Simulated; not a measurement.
# F6Ag2Cs2, PBE: a self-consistent calculation at fixed positions

Program: an electronic-structure code (development build), plane waves with its own PAW datasets. The cell is disordered. It was generated, and needn't be a real material.

## Input

Lengths are in Å, energies in eV and positions fractional. Keys for the starting density, mixing and convergence are left out.

```yaml
crystal:
  lattice:
    - [6.709698, -1.036164, 0.845398]
    - [0.247215, 5.308105, 1.092122]
    - [0.016841, 1.087724, 5.940981]
  atoms:
    - { symbol: F, position: [0.233027, 0.471211, 0.461687] }
    - { symbol: F, position: [0.684019, 0.483394, 0.829763] }
    - { symbol: F, position: [0.421811, 0.173684, 0.542784] }
    - { symbol: F, position: [0.220582, 0.565054, 0.0621] }
    - { symbol: Ag, position: [0.943704, 0.258895, 0.022866] }
    - { symbol: Ag, position: [0.405666, 0.165571, 0.922663] }
    - { symbol: Cs, position: [0.035413, 0.924877, 0.644827] }
    - { symbol: Cs, position: [0.687548, 0.626455, 0.285679] }
    - { symbol: F, position: [0.35073, 0.575516, 0.657072] }
    - { symbol: F, position: [0.127931, 0.914995, 0.168797] }
kpoints:
  mp_grid: { grid: [3, 4, 3], shift: [0.0, 0.0, 0.0] }
magnetization:
  spin_polarized: false
scf:
  occupations: { method: fermi_dirac }
  lower_state_search: "off"
hamiltonian:
  pseudopotentials: { kind: paw }
  xc: pbe
basis:
  ecutwfc: 420
```

## Result

- Free energy: -31367.9236 eV per cell, -3136.7924 eV per atom (its zero depends on the PAW datasets)
- Energy extrapolated to zero smearing: -31367.8222 eV per cell
- Valence electrons: 98
- k-points at the start of the run: 19
- Spin: not polarised

Electrons near each atom are the smooth valence density's integral over a sphere (radii in Å: F 0.96, Ag 1.40, Cs 1.40). The spheres may overlap, only waves up to 11 Å⁻¹ are summed, and the values aren't ionic charges.

| Atom | Electrons |
|---|---|
| F 1 | 6.48 |
| F 2 | 6.62 |
| F 3 | 6.63 |
| F 4 | 6.54 |
| Ag 5 | 17.81 |
| Ag 6 | 17.80 |
| Cs 7 | 6.70 |
| Cs 8 | 6.69 |
| F 9 | 6.52 |
| F 10 | 6.62 |

Long-wave Fourier components of the smooth valence density, as its integral over the cell times exp(-iG·r), in electrons:

| h k l | d, Å | Re | Im |
|---|---|---|---|
| 1 0 0 | 6.756 | -0.04 | -19.5 |
| 0 0 1 | 5.548 | 22.0 | 7.39 |
| 0 1 0 | 4.991 | -7.50 | -21.8 |
| 0 1 1 | 4.723 | 13.6 | -20.5 |
| 1 0 1 | 4.608 | 11.8 | -9.58 |
| 1 -1 0 | 4.277 | 4.79 | -7.37 |
| 1 0 -1 | 4.026 | 7.27 | 17.2 |
| 1 -1 -1 | 3.874 | -19.9 | -3.91 |
| 1 1 1 | 3.869 | -6.50 | -17.3 |
| 1 1 0 | 3.795 | 2.56 | 0.31 |
| 2 0 0 | 3.378 | 2.69 | 14.2 |
| 0 1 -1 | 3.155 | -3.23 | -15.2 |
| 2 0 1 | 3.079 | -4.29 | 12.3 |
| 1 -1 1 | 3.048 | -0.72 | 0.40 |

This state isn't known to be the ground state.
